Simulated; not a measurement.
# Au4In6Rb, r2SCAN: a self-consistent calculation at fixed positions

Program: an electronic-structure code (development build), plane waves with its own PAW datasets. The cell is strained, with displaced atoms. It was generated, and needn't be a real material.

## Input

Lengths are in Å, energies in eV and positions fractional. Keys for the starting density, mixing and convergence are left out.

```yaml
crystal:
  lattice:
    - [8.154484, -0.042723, -0.02341]
    - [-4.114242, 6.948391, 0.04641]
    - [-0.012998, 0.022251, 4.491997]
  atoms:
    - { symbol: Au, position: [0.319567, 0.653191, 0.997995] }
    - { symbol: Au, position: [0.832772, 0.24439, 0.527243] }
    - { symbol: Au, position: [0.419515, 0.202407, 0.513716] }
    - { symbol: Au, position: [0.788896, 0.594858, 0.500923] }
    - { symbol: In, position: [0.180035, 0.775753, 0.497652] }
    - { symbol: In, position: [0.626916, 0.808605, 0.465537] }
    - { symbol: In, position: [0.206868, 0.39519, 0.553858] }
    - { symbol: In, position: [0.528164, 0.448974, 0.027898] }
    - { symbol: In, position: [0.948831, 0.480833, 0.968646] }
    - { symbol: In, position: [0.527364, 0.041647, 0.960428] }
    - { symbol: Rb, position: [0.985682, 0.006543, 0.064995] }
kpoints:
  mp_grid: { grid: [3, 3, 4], shift: [0.5, 0.0, 0.5] }
magnetization:
  spin_polarized: false
scf:
  occupations: { method: fermi_dirac, width: 0.1286 }
  lower_state_search: "off"
hamiltonian:
  pseudopotentials: { kind: paw }
  xc: r2scan
basis:
  ecutwfc: 500
```

## Result

- Free energy: -89605.4595 eV per cell, -8145.9509 eV per atom (its zero depends on the PAW datasets)
- Energy extrapolated to zero smearing: -89605.3680 eV per cell
- Valence electrons: 163
- k-points at the start of the run: 18
- Spin: not polarised

Electrons near each atom are the smooth valence density's integral over a sphere (radii in Å: Au 1.40, In 1.40, Rb 1.40). The spheres may overlap, only waves up to 11 Å⁻¹ are summed, and the values aren't ionic charges.

| Atom | Electrons |
|---|---|
| Au 1 | 18.05 |
| Au 2 | 17.95 |
| Au 3 | 17.89 |
| Au 4 | 17.95 |
| In 5 | 11.48 |
| In 6 | 11.46 |
| In 7 | 11.54 |
| In 8 | 11.47 |
| In 9 | 11.59 |
| In 10 | 11.46 |
| Rb 11 | 7.52 |

Long-wave Fourier components of the smooth valence density, as its integral over the cell times exp(-iG·r), in electrons:

| h k l | d, Å | Re | Im |
|---|---|---|---|
| 1 -1 0 | 7.060 | -19.4 | -2.33 |
| 1 0 0 | 6.995 | -14.0 | 2.78 |
| 0 1 0 | 6.926 | -25.2 | -3.17 |
| 0 0 1 | 4.492 | -24.4 | 5.41 |
| 2 -1 0 | 4.077 | -1.65 | 9.08 |
| 1 -2 0 | 4.036 | 3.36 | 0.71 |
| 1 1 0 | 4.000 | -3.38 | 2.11 |
| 1 -1 -1 | 3.807 | -6.02 | 23.4 |
| 0 1 1 | 3.786 | 4.46 | 9.34 |
| 1 0 1 | 3.780 | -5.79 | -13.9 |
| 1 0 -1 | 3.779 | -10.3 | -16.1 |
| 1 -1 1 | 3.773 | -8.34 | 5.75 |
| 0 1 -1 | 3.752 | -10.1 | 15.3 |
| 2 -2 0 | 3.530 | -5.94 | -18.1 |

This state isn't known to be the ground state.
